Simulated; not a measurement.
# N3SLa, r2SCAN +U: a self-consistent calculation at fixed positions

Program: an electronic-structure code (development build), plane waves with its own PAW datasets. The cell is a known structure type with other elements put in, at an estimated volume. It was generated, and needn't be a real material.

## Input

Lengths are in Å, energies in eV and positions fractional. Keys for the starting density, mixing and convergence are left out.

```yaml
crystal:
  lattice:
    - [4.054206, 0.0, 0.0]
    - [0.0, 4.054206, 0.0]
    - [0.0, 0.0, 4.054206]
  atoms:
    - { symbol: "N", position: [0.5, 0.5, 0.0] }
    - { symbol: "N", position: [0.0, 0.5, 0.5] }
    - { symbol: "N", position: [0.5, 0.0, 0.5] }
    - { symbol: S, position: [0.5, 0.5, 0.5] }
    - { symbol: La, position: [0.0, 0.0, 0.0] }
kpoints:
  mp_grid: { grid: [5, 5, 5], shift: [0.5, 0.5, 0.5] }
magnetization:
  spin_polarized: false
scf:
  occupations: { method: gaussian, width: 0.0184 }
  lower_state_search: "off"
hamiltonian:
  pseudopotentials: { kind: paw }
  xc: r2scan
  hubbard:
    projectors: all-electron-ortho-atomic
    sites: [{ species: La, l: d, u_eff: 6.37 }]
basis:
  ecutwfc: 500
```

## Result

- Free energy: -8318.5887 eV per cell, -1663.7177 eV per atom (its zero depends on the PAW datasets)
- Energy extrapolated to zero smearing: -8318.5882 eV per cell
- Valence electrons: 32
- k-points at the start of the run: 10
- Spin: not polarised

Electrons near each atom are the smooth valence density's integral over a sphere (radii in Å: N 1.02, S 1.32, La 1.40). The spheres may overlap, only waves up to 11 Å⁻¹ are summed, and the values aren't ionic charges.

| Atom | Electrons |
|---|---|
| N 1 | 4.72 |
| N 2 | 4.72 |
| N 3 | 4.72 |
| S 4 | 5.54 |
| La 5 | 7.98 |

Eigenvalues of the Hubbard occupation matrices (for one spin):

- La 5 5d: 0.10 0.10 0.12 0.12 0.12

Long-wave Fourier components of the smooth valence density, as its integral over the cell times exp(-iG·r), in electrons:

| h k l | d, Å | Re | Im |
|---|---|---|---|
| 0 0 1 | 4.054 | -1.70 | 0.00 |
| 0 1 0 | 4.054 | -1.70 | 0.00 |
| 1 0 0 | 4.054 | -1.70 | 0.00 |
| 0 1 1 | 2.867 | 2.47 | 0.00 |
| 0 1 -1 | 2.867 | 2.47 | 0.00 |
| 1 0 1 | 2.867 | 2.47 | 0.00 |
| 1 0 -1 | 2.867 | 2.47 | 0.00 |
| 1 1 0 | 2.867 | 2.47 | 0.00 |
| 1 -1 0 | 2.867 | 2.47 | 0.00 |
| 1 1 1 | 2.341 | 8.89 | 0.00 |
| 1 1 -1 | 2.341 | 8.89 | 0.00 |
| 1 -1 1 | 2.341 | 8.89 | 0.00 |
| 1 -1 -1 | 2.341 | 8.89 | 0.00 |
| 0 0 2 | 2.027 | 8.52 | 0.00 |

This state isn't known to be the ground state.
